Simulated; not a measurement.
# Cl2O2Sm2, a composed functional: a self-consistent calculation at fixed positions

Program: an electronic-structure code (development build), plane waves with its own PAW datasets. The cell is a known structure type with other elements put in, at an estimated volume. It was generated, and needn't be a real material.

## Input

Lengths are in Å, energies in eV and positions fractional. Keys for the starting density, mixing and convergence are left out.

```yaml
crystal:
  lattice:
    - [4.046113, 0.0, 0.0]
    - [0.0, 4.046113, 0.0]
    - [0.0, 0.0, 6.858162]
  atoms:
    - { symbol: Cl, position: [0.0, 0.5, 0.635] }
    - { symbol: Cl, position: [0.5, 0.0, 0.365] }
    - { symbol: O, position: [0.0, 0.0, 0.0] }
    - { symbol: O, position: [0.5, 0.5, 0.0] }
    - { symbol: Sm, position: [0.0, 0.5, 0.18], spin: 5.0 }
    - { symbol: Sm, position: [0.5, 0.0, 0.82], spin: 5.0 }
kpoints:
  mp_grid: { grid: [5, 5, 3], shift: [0, 0, 0] }
magnetization:
  spin_polarized: true
scf:
  occupations: { method: fermi_dirac }
hamiltonian:
  pseudopotentials: { kind: paw }
  xc:
    exchange: pbe
    correlation: pbe
    exx: { coeff: 0.37, omega: 0.203 }
basis:
  ecutwfc: 420
```

## Result

- Free energy: -19804.2771 eV per cell, -3300.7129 eV per atom (its zero depends on the PAW datasets)
- Energy extrapolated to zero smearing: -19804.2771 eV per cell
- Valence electrons: 58
- k-points at the start of the run: 12
- Spin: collinear
- Total spin moment of the cell: about 10.0 μB

Electrons near each atom are the smooth valence density's integral over a sphere (radii in Å: Cl 1.28, O 0.95, Sm 1.40). The spheres may overlap, only waves up to 11 Å⁻¹ are summed, and the values aren't ionic charges. The spin moments are the program's own, from other spheres that don't overlap.

| Atom | Electrons | Spin moment, μB |
|---|---|---|
| Cl 1 | 6.28 | -0.01 |
| Cl 2 | 6.28 | -0.01 |
| O 3 | 5.75 | -0.04 |
| O 4 | 5.75 | -0.04 |
| Sm 5 | 13.46 | 4.92 |
| Sm 6 | 13.46 | 4.92 |

Long-wave Fourier components of the smooth valence density, as its integral over the cell times exp(-iG·r), in electrons:

| h k l | d, Å | Re | Im |
|---|---|---|---|
| 0 0 1 | 6.858 | 15.2 | 0.00 |
| 0 1 1 | 3.485 | 0.00 | 11.2 |
| 0 1 -1 | 3.485 | 0.00 | -11.2 |
| 1 0 1 | 3.485 | 0.00 | -11.2 |
| 1 0 -1 | 3.485 | 0.00 | 11.2 |
| 0 0 2 | 3.429 | -3.23 | 0.00 |
| 1 1 0 | 2.861 | -14.0 | 0.01 |
| 1 -1 0 | 2.861 | -14.0 | -0.01 |
| 1 1 1 | 2.640 | 5.85 | 0.01 |
| 1 1 -1 | 2.640 | 5.85 | 0.01 |
| 1 -1 1 | 2.640 | 5.85 | -0.01 |
| 1 -1 -1 | 2.640 | 5.85 | -0.01 |
| 0 1 2 | 2.616 | 0.02 | 17.0 |
| 0 1 -2 | 2.616 | -0.02 | -17.0 |

This state isn't known to be the ground state. An open f shell has many self-consistent states, and a run often ends in a higher one.
